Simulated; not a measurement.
# Ho4Tl2B8, a composed functional: a self-consistent calculation at fixed positions

Program: an electronic-structure code (development build), plane waves with its own PAW datasets. The cell is a known structure type with other elements put in, at an estimated volume. It was generated, and needn't be a real material.

## Input

Lengths are in Å, energies in eV and positions fractional. Keys for the starting density, mixing and convergence are left out.

```yaml
crystal:
  lattice:
    - [0.0, 3.585854, 0.0]
    - [6.732543, -1.792927, 0.0]
    - [1.363181, 1.792927, -8.41858]
  atoms:
    - { symbol: Ho, position: [0.3419, 0.2229, 0.5391] }
    - { symbol: Ho, position: [0.6581, 0.7771, 0.4609] }
    - { symbol: Ho, position: [0.1409, 0.4807, 0.1989] }
    - { symbol: Ho, position: [0.8591, 0.5193, 0.8011] }
    - { symbol: Tl, position: [0.4515, 0.066, 0.163] }
    - { symbol: Tl, position: [0.5485, 0.934, 0.837] }
    - { symbol: B, position: [0.255, 0.788, 0.278] }
    - { symbol: B, position: [0.745, 0.212, 0.722] }
    - { symbol: B, position: [0.353, 0.651, 0.945] }
    - { symbol: B, position: [0.647, 0.349, 0.055] }
    - { symbol: B, position: [0.118, 0.852, 0.616] }
    - { symbol: B, position: [0.882, 0.148, 0.384] }
    - { symbol: B, position: [0.571, 0.491, 0.349] }
    - { symbol: B, position: [0.429, 0.509, 0.651] }
kpoints:
  mp_grid: { grid: [5, 3, 2], shift: [0.0, 0.0, 0.0] }
magnetization:
  spin_polarized: false
scf:
  occupations: { method: fermi_dirac }
  lower_state_search: "off"
hamiltonian:
  pseudopotentials: { kind: paw }
  xc: { exchange: rpbe, correlation: pbe }
basis:
  ecutwfc: 420
```

## Result

- Free energy: -69468.4450 eV per cell, -4962.0318 eV per atom (its zero depends on the PAW datasets)
- Energy extrapolated to zero smearing: -69467.5107 eV per cell
- Valence electrons: 134
- k-points at the start of the run: 16
- Spin: not polarised

Electrons near each atom are the smooth valence density's integral over a sphere (radii in Å: Ho 1.40, Tl 1.40, B 1.15). The spheres may overlap, only waves up to 11 Å⁻¹ are summed, and the values aren't ionic charges.

| Atom | Electrons |
|---|---|
| Ho 1 | 19.59 |
| Ho 2 | 19.59 |
| Ho 3 | 19.63 |
| Ho 4 | 19.63 |
| Tl 5 | 11.81 |
| Tl 6 | 11.81 |
| B 7 | 2.95 |
| B 8 | 2.95 |
| B 9 | 2.88 |
| B 10 | 2.88 |
| B 11 | 2.62 |
| B 12 | 2.62 |
| B 13 | 2.85 |
| B 14 | 2.85 |

Long-wave Fourier components of the smooth valence density, as its integral over the cell times exp(-iG·r), in electrons:

| h k l | d, Å | Re | Im |
|---|---|---|---|
| 0 0 1 | 8.419 | -16.5 | 0.00 |
| 0 1 0 | 6.646 | -14.6 | 0.00 |
| 0 1 1 | 5.676 | -11.7 | 0.00 |
| 0 1 -1 | 4.853 | -7.26 | 0.00 |
| 0 0 2 | 4.209 | -7.17 | 0.00 |
| 0 1 2 | 3.845 | -1.57 | 0.00 |
| 1 0 1 | 3.419 | -7.57 | 0.00 |
| 1 -1 0 | 3.419 | -7.57 | 0.00 |
| 1 0 0 | 3.364 | -14.8 | 0.00 |
| 1 -1 1 | 3.364 | -14.8 | 0.00 |
| 0 1 -2 | 3.324 | 41.3 | 0.00 |
| 0 2 0 | 3.323 | 9.56 | 0.00 |
| 0 2 1 | 3.275 | 39.1 | 0.00 |
| 1 0 2 | 3.003 | -48.4 | 0.00 |

This state isn't known to be the ground state.
